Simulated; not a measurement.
# Pb2Ti2O6, PBE +U: a self-consistent calculation at fixed positions

Program: an electronic-structure code (development build), plane waves with its own PAW datasets. The cell matches entry 9011193 of the Crystallography Open Database, at 0.975 times its volume per atom.

## Input

Lengths are in Å, energies in eV and positions fractional. Keys for the starting density, mixing and convergence are left out.

```yaml
crystal:
  lattice:
    - [3.93709457, 0.0, 0.0]
    - [0.0, 7.87418914, 0.0]
    - [0.0, 0.0, 3.93709457]
  atoms:
    - { symbol: Pb, position: [0.0, 0.0, 0.0] }
    - { symbol: Pb, position: [0.0, 0.5, 0.0] }
    - { symbol: Ti, position: [0.5, 0.25, 0.5] }
    - { symbol: Ti, position: [0.5, 0.75, 0.5] }
    - { symbol: O, position: [0.5, 0.25, 0.0] }
    - { symbol: O, position: [0.5, 0.75, 0.0] }
    - { symbol: O, position: [0.5, 0.0, 0.5] }
    - { symbol: O, position: [0.5, 0.5, 0.5] }
    - { symbol: O, position: [0.0, 0.25, 0.5] }
    - { symbol: O, position: [0.0, 0.75, 0.5] }
kpoints:
  mp_grid: { grid: [5, 3, 5], shift: [0.5, 0.0, 0.5] }
magnetization:
  spin_polarized: false
scf:
  occupations: { method: fermi_dirac }
hamiltonian:
  pseudopotentials: { kind: paw }
  xc: pbe
  hubbard:
    projectors: all-electron-ortho-atomic
    sites: [{ species: Ti, l: d, u_eff: 1.49 }]
total_charge: 1
basis:
  ecutwfc: 420
```

## Result

- Free energy: -32232.6214 eV per cell, -3223.2621 eV per atom (its zero depends on the PAW datasets)
- Energy extrapolated to zero smearing: -32232.5448 eV per cell
- Valence electrons: 87
- k-points at the start of the run: 12
- Spin: not polarised

Electrons near each atom are the smooth valence density's integral over a sphere (radii in Å: Pb 1.40, Ti 1.40, O 0.95). The spheres may overlap, only waves up to 11 Å⁻¹ are summed, and the values aren't ionic charges.

| Atom | Electrons |
|---|---|
| Pb 1 | 11.70 |
| Pb 2 | 11.70 |
| Ti 3 | 11.79 |
| Ti 4 | 11.79 |
| O 5 | 5.65 |
| O 6 | 5.65 |
| O 7 | 5.65 |
| O 8 | 5.65 |
| O 9 | 5.65 |
| O 10 | 5.65 |

Eigenvalues of the Hubbard occupation matrices (for one spin):

- Ti 3 3d: 0.17 0.17 0.17 0.29 0.29
- Ti 4 3d: 0.17 0.17 0.17 0.29 0.29

Long-wave Fourier components of the smooth valence density, as its integral over the cell times exp(-iG·r), in electrons:

| h k l | d, Å | Re | Im |
|---|---|---|---|
| 0 0 1 | 3.937 | -8.61 | 0.00 |
| 0 2 0 | 3.937 | -8.62 | 0.00 |
| 1 0 0 | 3.937 | -8.61 | 0.00 |
| 0 2 1 | 2.784 | 18.6 | 0.00 |
| 0 2 -1 | 2.784 | 18.6 | 0.00 |
| 1 0 1 | 2.784 | 18.6 | 0.00 |
| 1 0 -1 | 2.784 | 18.6 | 0.00 |
| 1 2 0 | 2.784 | 18.6 | 0.00 |
| 1 -2 0 | 2.784 | 18.6 | 0.00 |
| 1 2 1 | 2.273 | 20.8 | 0.00 |
| 1 2 -1 | 2.273 | 20.8 | 0.00 |
| 1 -2 1 | 2.273 | 20.8 | 0.00 |
| 1 -2 -1 | 2.273 | 20.8 | 0.00 |
| 0 0 2 | 1.968 | 35.4 | 0.00 |

This state isn't known to be the ground state.
